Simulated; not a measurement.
# Sn2Eu2, HSE06: a self-consistent calculation at fixed positions

Program: an electronic-structure code (development build), plane waves with its own PAW datasets. The cell is a known structure type with other elements put in, at an estimated volume. It was generated, and needn't be a real material.

## Input

Lengths are in Å, energies in eV and positions fractional. Keys for the starting density, mixing and convergence are left out.

```yaml
crystal:
  lattice:
    - [5.312111, 0.0, 0.0]
    - [0.0, 5.312111, 0.0]
    - [0.0, 0.0, 4.712356]
  atoms:
    - { symbol: Sn, position: [0.0, 0.0, 0.0] }
    - { symbol: Sn, position: [0.5, 0.5, 0.0] }
    - { symbol: Eu, position: [0.0, 0.5, 0.5] }
    - { symbol: Eu, position: [0.5, 0.0, 0.5] }
kpoints:
  mp_grid: { grid: [2, 2, 3], shift: [0, 0, 0] }
magnetization:
  spin_polarized: false
scf:
  occupations: { method: fermi_dirac }
hamiltonian:
  pseudopotentials: { kind: paw }
  xc: hse06
basis:
  ecutwfc: 420
```

## Result

The hybrid ran on the mesh above. Its free energy and density were then corrected to a 4×4×4 mesh, by adding the change that a PBE run showed between the two meshes.

- Free energy: -29580.0616 eV per cell, -7395.0154 eV per atom (its zero depends on the PAW datasets)
- Valence electrons: 62
- Spin: not polarised

Electrons near each atom are the smooth valence density's integral over a sphere (radii in Å: Sn 1.40, Eu 1.40). The spheres may overlap, only waves up to 11 Å⁻¹ are summed, and the values aren't ionic charges.

| Atom | Electrons |
|---|---|
| Sn 1 | 12.15 |
| Sn 2 | 12.15 |
| Eu 3 | 14.48 |
| Eu 4 | 14.48 |

Long-wave Fourier components of the smooth valence density, as the integral over the cell of the density times exp(-iG·r), in electrons:

| h k l | d, Å | Re | Im |
|---|---|---|---|
| 0 0 1 | 4.712 | -3.62 | 0.00 |
| 1 1 0 | 3.756 | -3.04 | 0.00 |
| 1 -1 0 | 3.756 | -3.04 | 0.00 |
| 1 1 1 | 2.937 | 34.4 | 0.00 |
| 1 1 -1 | 2.937 | 34.4 | 0.00 |
| 1 -1 1 | 2.937 | 34.4 | 0.00 |
| 1 -1 -1 | 2.937 | 34.4 | 0.00 |
| 0 2 0 | 2.656 | 31.4 | 0.00 |
| 2 0 0 | 2.656 | 31.4 | 0.00 |
| 0 0 2 | 2.356 | 27.2 | 0.00 |
| 0 2 1 | 2.314 | -2.17 | 0.00 |
| 0 2 -1 | 2.314 | -2.17 | 0.00 |
| 2 0 1 | 2.314 | -2.18 | 0.00 |
| 2 0 -1 | 2.314 | -2.18 | 0.00 |

This state isn't known to be the ground state. Spin polarisation was switched off, and a magnetic state may lie much lower.
